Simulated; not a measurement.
# Zn6Na2Bi2, PBEsol with spin-orbit coupling: a self-consistent calculation at fixed positions

Program: an electronic-structure code (development build), plane waves with its own PAW datasets. The cell is a known structure type with other elements put in, at an estimated volume. It was generated, and needn't be a real material.

## Input

Lengths are in Å, energies in eV and positions fractional. Keys for the starting density, mixing and convergence are left out.

```yaml
crystal:
  lattice:
    - [3.054317, 5.29023, 0.0]
    - [-3.054317, 5.29023, 0.0]
    - [-3.054317, 1.763406, 5.866925]
  atoms:
    - { symbol: Zn, position: [0.436, 0.758, 0.288] }
    - { symbol: Zn, position: [0.806, 0.148, 0.288] }
    - { symbol: Zn, position: [0.046, 0.518, 0.288] }
    - { symbol: Zn, position: [0.564, 0.242, 0.712] }
    - { symbol: Zn, position: [0.194, 0.852, 0.712] }
    - { symbol: Zn, position: [0.954, 0.482, 0.712] }
    - { symbol: Na, position: [0.36, 0.28, 0.08] }
    - { symbol: Na, position: [0.64, 0.72, 0.92] }
    - { symbol: Bi, position: [0.16, 0.68, 0.48] }
    - { symbol: Bi, position: [0.84, 0.32, 0.52] }
kpoints:
  mp_grid: { grid: [4, 4, 3], shift: [0.0, 0.0, 0.0] }
magnetization:
  noncollinear: true
  spin_orbit: true
scf:
  occupations: { method: fermi_dirac }
hamiltonian:
  pseudopotentials: { kind: paw_fr }
  xc: pbesol
basis:
  ecutwfc: 420
```

## Result

- Free energy: -47186.6132 eV per cell, -4718.6613 eV per atom (its zero depends on the PAW datasets)
- Energy extrapolated to zero smearing: -47186.5590 eV per cell
- Valence electrons: 120
- k-points at the start of the run: 26
- Spin: spinor wavefunctions, with every site's spin moment under 0.01 μB

Electrons near each atom are the smooth valence density's integral over a sphere (radii in Å: Zn 1.40, Na 1.40, Bi 1.40). The spheres may overlap, only waves up to 11 Å⁻¹ are summed, and the values aren't ionic charges.

| Atom | Electrons |
|---|---|
| Zn 1 | 11.76 |
| Zn 2 | 11.75 |
| Zn 3 | 11.75 |
| Zn 4 | 11.76 |
| Zn 5 | 11.75 |
| Zn 6 | 11.75 |
| Na 7 | 8.53 |
| Na 8 | 8.53 |
| Bi 9 | 13.93 |
| Bi 10 | 13.93 |

Long-wave Fourier components of the smooth valence density, as its integral over the cell times exp(-iG·r), in electrons:

| h k l | d, Å | Re | Im |
|---|---|---|---|
| 0 0 1 | 5.867 | -25.5 | 0.00 |
| 1 1 0 | 5.066 | 10.4 | 0.00 |
| 0 1 1 | 5.066 | 10.4 | 0.00 |
| 1 0 0 | 5.066 | 10.4 | 0.00 |
| 1 1 1 | 4.534 | -19.2 | 0.00 |
| 0 1 0 | 4.534 | -19.1 | 0.00 |
| 1 0 -1 | 4.534 | -19.2 | 0.00 |
| 1 0 1 | 3.383 | -21.4 | 0.00 |
| 1 1 -1 | 3.383 | -21.4 | 0.00 |
| 0 1 2 | 3.383 | -21.4 | 0.00 |
| 1 2 1 | 3.054 | 5.85 | 0.00 |
| 2 1 0 | 3.054 | 5.84 | 0.00 |
| 1 -1 -1 | 3.054 | 5.85 | 0.00 |
| 0 0 2 | 2.933 | -22.0 | 0.00 |

This state isn't known to be the ground state.
